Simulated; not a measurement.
# Ti4Sn2, PBE: a self-consistent calculation at fixed positions

Program: an electronic-structure code (development build), plane waves with its own PAW datasets. The cell is strained, with displaced atoms. It was generated, and needn't be a real material.

## Input

Lengths are in Å, energies in eV and positions fractional. Keys for the starting density, mixing and convergence are left out.

```yaml
crystal:
  lattice:
    - [4.711512, -0.018596, -0.048119]
    - [-2.37186, 4.070993, -0.027876]
    - [-0.058947, -0.073464, 5.942074]
  atoms:
    - { symbol: Ti, position: [0.346886, 0.713885, 0.789711] }
    - { symbol: Ti, position: [0.63794, 0.333921, 0.277928] }
    - { symbol: Sn, position: [0.211325, 0.683385, 0.207083] }
    - { symbol: Sn, position: [0.674408, 0.333589, 0.719823] }
    - { symbol: Ti, position: [0.003075, 0.999245, 0.929296] }
    - { symbol: Ti, position: [0.974179, 0.951117, 0.48691] }
kpoints:
  mp_grid: { grid: [5, 5, 3], shift: [0.0, 0.5, 0.0] }
magnetization:
  spin_polarized: false
scf:
  occupations: { method: fermi_dirac }
  lower_state_search: "off"
hamiltonian:
  pseudopotentials: { kind: paw }
  xc: pbe
basis:
  ecutwfc: 420
```

## Result

- Free energy: -22046.0740 eV per cell, -3674.3457 eV per atom (its zero depends on the PAW datasets)
- Energy extrapolated to zero smearing: -22045.9371 eV per cell
- Valence electrons: 76
- k-points at the start of the run: 38
- Spin: not polarised

Electrons near each atom are the smooth valence density's integral over a sphere (radii in Å: Ti 1.40, Sn 1.40). The spheres may overlap, only waves up to 11 Å⁻¹ are summed, and the values aren't ionic charges.

| Atom | Electrons |
|---|---|
| Ti 1 | 11.08 |
| Ti 2 | 11.05 |
| Sn 3 | 12.70 |
| Sn 4 | 12.60 |
| Ti 5 | 10.96 |
| Ti 6 | 10.90 |

Long-wave Fourier components of the smooth valence density, as its integral over the cell times exp(-iG·r), in electrons:

| h k l | d, Å | Re | Im |
|---|---|---|---|
| 0 0 1 | 5.940 | 0.71 | 3.70 |
| 1 -1 0 | 4.090 | -6.75 | -10.2 |
| 0 1 0 | 4.061 | 1.77 | 4.33 |
| 1 0 0 | 4.060 | 4.70 | -0.09 |
| 1 0 -1 | 3.400 | 4.27 | -5.35 |
| 0 1 -1 | 3.392 | -1.64 | 0.24 |
| 1 -1 -1 | 3.376 | 1.20 | 1.66 |
| 1 -1 1 | 3.361 | -7.18 | 9.66 |
| 0 1 1 | 3.313 | 1.20 | 8.53 |
| 1 0 1 | 3.306 | -3.25 | -10.5 |
| 0 0 2 | 2.970 | -16.1 | 5.73 |
| 1 0 -2 | 2.432 | 18.1 | -2.08 |
| 0 1 -2 | 2.426 | 19.1 | -4.84 |
| 1 -1 -2 | 2.409 | 25.1 | -2.96 |

This state isn't known to be the ground state.
